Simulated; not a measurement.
# Zn4Na4Sb4, PBE: a self-consistent calculation at fixed positions

Program: an electronic-structure code (development build), plane waves with its own PAW datasets. The cell is strained, with displaced atoms. It was generated, and needn't be a real material.

## Input

Lengths are in Å, energies in eV and positions fractional. Keys for the starting density, mixing and convergence are left out.

```yaml
crystal:
  lattice:
    - [8.869029, -0.013869, -0.024737]
    - [-0.006934, 4.471551, 0.002144]
    - [-0.020865, 0.003617, 7.458886]
  atoms:
    - { symbol: Zn, position: [0.389608, 0.219396, 0.502513] }
    - { symbol: Zn, position: [0.831994, 0.321649, 0.463799] }
    - { symbol: Zn, position: [0.136418, 0.737546, 0.484545] }
    - { symbol: Zn, position: [0.601019, 0.691883, 0.483529] }
    - { symbol: Na, position: [0.151024, 0.205919, 0.143336] }
    - { symbol: Na, position: [0.63231, 0.226115, 0.132514] }
    - { symbol: Na, position: [0.370876, 0.761697, 0.775766] }
    - { symbol: Na, position: [0.878779, 0.778356, 0.85193] }
    - { symbol: Sb, position: [0.130758, 0.301532, 0.733545] }
    - { symbol: Sb, position: [0.640654, 0.293731, 0.721223] }
    - { symbol: Sb, position: [0.367321, 0.730195, 0.279481] }
    - { symbol: Sb, position: [0.879874, 0.805788, 0.289259] }
kpoints:
  mp_grid: { grid: [2, 4, 3], shift: [0.0, 0.0, 0.0] }
magnetization:
  spin_polarized: false
scf:
  occupations: { method: fermi_dirac }
  lower_state_search: "off"
hamiltonian:
  pseudopotentials: { kind: paw }
  xc: pbe
basis:
  ecutwfc: 420
```

## Result

- Free energy: -45162.0788 eV per cell, -3763.5066 eV per atom (its zero depends on the PAW datasets)
- Energy extrapolated to zero smearing: -45162.0428 eV per cell
- Valence electrons: 144
- k-points at the start of the run: 14
- Spin: not polarised

Electrons near each atom are the smooth valence density's integral over a sphere (radii in Å: Zn 1.40, Na 1.40, Sb 1.40). The spheres may overlap, only waves up to 11 Å⁻¹ are summed, and the values aren't ionic charges.

| Atom | Electrons |
|---|---|
| Zn 1 | 11.18 |
| Zn 2 | 11.32 |
| Zn 3 | 11.25 |
| Zn 4 | 11.32 |
| Na 5 | 8.25 |
| Na 6 | 8.23 |
| Na 7 | 8.31 |
| Na 8 | 8.24 |
| Sb 9 | 13.16 |
| Sb 10 | 13.27 |
| Sb 11 | 13.27 |
| Sb 12 | 13.25 |

Long-wave Fourier components of the smooth valence density, as the integral over the cell of the density times exp(-iG·r), in electrons:

| h k l | d, Å | Re | Im |
|---|---|---|---|
| 1 0 0 | 8.869 | -3.87 | -0.39 |
| 0 0 1 | 7.459 | -36.9 | -1.91 |
| 1 0 -1 | 5.724 | 4.90 | 2.08 |
| 1 0 1 | 5.693 | 7.89 | -0.86 |
| 0 1 0 | 4.471 | -5.99 | 0.98 |
| 2 0 0 | 4.434 | -8.46 | -0.42 |
| 1 -1 0 | 3.998 | -1.89 | -5.53 |
| 1 1 0 | 3.988 | 7.86 | 0.07 |
| 0 1 1 | 3.837 | 26.1 | -13.7 |
| 0 1 -1 | 3.833 | -7.46 | 2.14 |
| 2 0 -1 | 3.821 | -17.5 | -4.84 |
| 2 0 1 | 3.802 | 18.0 | -3.31 |
| 0 0 2 | 3.729 | -14.2 | 5.41 |
| 1 -1 -1 | 3.529 | 5.88 | 8.05 |

This state isn't known to be the ground state.
